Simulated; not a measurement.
# Au5Ca, HSE06: a self-consistent calculation at fixed positions

Program: an electronic-structure code (development build), plane waves with its own PAW datasets. The cell is strained, with displaced atoms. It was generated, and needn't be a real material.

## Input

Lengths are in Å, energies in eV and positions fractional. Keys for the starting density, mixing and convergence are left out.

```yaml
crystal:
  lattice:
    - [-0.042773, 4.00874, 3.831214]
    - [3.839548, -0.05155, 3.839991]
    - [3.771303, 3.949272, 0.016694]
  atoms:
    - { symbol: Au, position: [0.255862, 0.218512, 0.258007] }
    - { symbol: Ca, position: [0.010916, 0.988123, 0.995301] }
    - { symbol: Au, position: [0.635619, 0.616794, 0.618886] }
    - { symbol: Au, position: [0.107044, 0.622075, 0.618292] }
    - { symbol: Au, position: [0.619069, 0.619465, 0.151421] }
    - { symbol: Au, position: [0.622305, 0.116219, 0.637616] }
kpoints:
  mp_grid: { grid: [2, 2, 3], shift: [0, 0, 0] }
magnetization:
  spin_polarized: false
scf:
  occupations: { method: fermi_dirac, width: 0.0222 }
hamiltonian:
  pseudopotentials: { kind: paw }
  xc: hse06
basis:
  ecutwfc: 420
```

## Result

The hybrid ran on the mesh above. Its free energy and density were then corrected to a 4×4×4 mesh, by adding the change that a PBE run showed between the two meshes.

- Free energy: -67581.0379 eV per cell, -11263.5063 eV per atom (its zero depends on the PAW datasets)
- Valence electrons: 105
- k-points at the start of the run: 8
- Spin: not polarised

Electrons near each atom are the smooth valence density's integral over a sphere (radii in Å: Au 1.40, Ca 1.40). The spheres may overlap, only waves up to 11 Å⁻¹ are summed, and the values aren't ionic charges.

| Atom | Electrons |
|---|---|
| Au 1 | 17.71 |
| Ca 2 | 8.37 |
| Au 3 | 18.02 |
| Au 4 | 17.98 |
| Au 5 | 18.00 |
| Au 6 | 17.95 |

Long-wave Fourier components of the smooth valence density, as its integral over the cell times exp(-iG·r), in electrons:

| h k l | d, Å | Re | Im |
|---|---|---|---|
| 0 1 0 | 4.533 | -11.8 | 6.58 |
| 1 0 0 | 4.519 | -13.5 | 7.15 |
| 1 1 1 | 4.455 | -15.0 | -6.35 |
| 0 0 1 | 4.429 | -16.7 | 4.78 |
| 1 0 1 | 4.003 | -9.19 | 0.72 |
| 1 1 0 | 3.827 | -9.29 | -2.33 |
| 0 1 1 | 3.826 | -3.01 | -1.43 |
| 1 -1 0 | 2.806 | 15.9 | -5.21 |
| 2 1 1 | 2.769 | 16.4 | -2.46 |
| 0 1 -1 | 2.764 | 16.0 | -0.83 |
| 1 1 2 | 2.728 | 15.9 | 4.44 |
| 1 2 1 | 2.715 | 15.0 | 3.90 |
| 1 0 -1 | 2.697 | 15.7 | -3.34 |
| 1 -1 1 | 2.413 | 14.4 | -22.9 |

This state isn't known to be the ground state.
